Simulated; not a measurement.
# Cu2C2O6, r2SCAN: a self-consistent calculation at fixed positions

Program: an electronic-structure code (development build), plane waves with its own PAW datasets. The cell is strained, with displaced atoms. It was generated, and needn't be a real material.

## Input

Lengths are in Å, energies in eV and positions fractional. Keys for the starting density, mixing and convergence are left out.

```yaml
crystal:
  lattice:
    - [4.739132, 0.022021, -0.003087]
    - [-2.350495, 4.197886, 0.025773]
    - [-0.016035, -2.775826, 5.282979]
  atoms:
    - { symbol: Cu, position: [0.00318, 0.000364, 0.998368] }
    - { symbol: Cu, position: [0.499804, 0.996493, 0.49801] }
    - { symbol: C, position: [0.247296, 0.496861, 0.749793] }
    - { symbol: C, position: [0.756438, 0.50569, 0.252837] }
    - { symbol: O, position: [0.514935, 0.495511, 0.747464] }
    - { symbol: O, position: [0.244507, 0.763626, 0.74743] }
    - { symbol: O, position: [0.986142, 0.237656, 0.751935] }
    - { symbol: O, position: [0.482733, 0.496949, 0.24882] }
    - { symbol: O, position: [0.750478, 0.234931, 0.252513] }
    - { symbol: O, position: [0.018391, 0.769265, 0.248364] }
kpoints:
  mp_grid: { grid: [5, 5, 4], shift: [0.0, 0.0, 0.0] }
magnetization:
  spin_polarized: false
scf:
  occupations: { method: fermi_dirac }
  lower_state_search: "off"
hamiltonian:
  pseudopotentials: { kind: paw }
  xc: r2scan
basis:
  ecutwfc: 500
```

## Result

- Free energy: -17171.9655 eV per cell, -1717.1966 eV per atom (its zero depends on the PAW datasets)
- Energy extrapolated to zero smearing: -17171.8580 eV per cell
- Valence electrons: 82
- k-points at the start of the run: 51
- Spin: not polarised

Electrons near each atom are the smooth valence density's integral over a sphere (radii in Å: Cu 1.40, C 1.06, O 0.95). The spheres may overlap, only waves up to 11 Å⁻¹ are summed, and the values aren't ionic charges.

| Atom | Electrons |
|---|---|
| Cu 1 | 18.12 |
| Cu 2 | 18.12 |
| C 3 | 6.04 |
| C 4 | 5.96 |
| O 5 | 5.94 |
| O 6 | 5.91 |
| O 7 | 5.96 |
| O 8 | 5.94 |
| O 9 | 5.92 |
| O 10 | 5.93 |

Long-wave Fourier components of the smooth valence density, as the integral over the cell of the density times exp(-iG·r), in electrons:

| h k l | d, Å | Re | Im |
|---|---|---|---|
| 0 0 1 | 5.299 | -0.16 | -0.04 |
| 0 1 -1 | 4.057 | -0.08 | -0.10 |
| 1 0 0 | 4.016 | 0.33 | -0.56 |
| 1 -1 0 | 3.989 | -0.02 | -0.23 |
| 0 1 0 | 3.737 | 18.4 | 0.09 |
| 1 0 -1 | 3.669 | 18.6 | -0.80 |
| 1 -1 1 | 3.643 | 18.7 | -0.24 |
| 1 0 1 | 2.875 | 39.1 | 0.12 |
| 0 1 -2 | 2.873 | 38.6 | -0.31 |
| 1 -1 -1 | 2.868 | 38.9 | -0.77 |
| 0 0 2 | 2.649 | -0.63 | 0.51 |
| 0 1 1 | 2.551 | 0.19 | -0.57 |
| 1 0 -2 | 2.518 | 0.08 | -0.25 |
| 1 -1 2 | 2.507 | -0.15 | 0.01 |

This state isn't known to be the ground state.
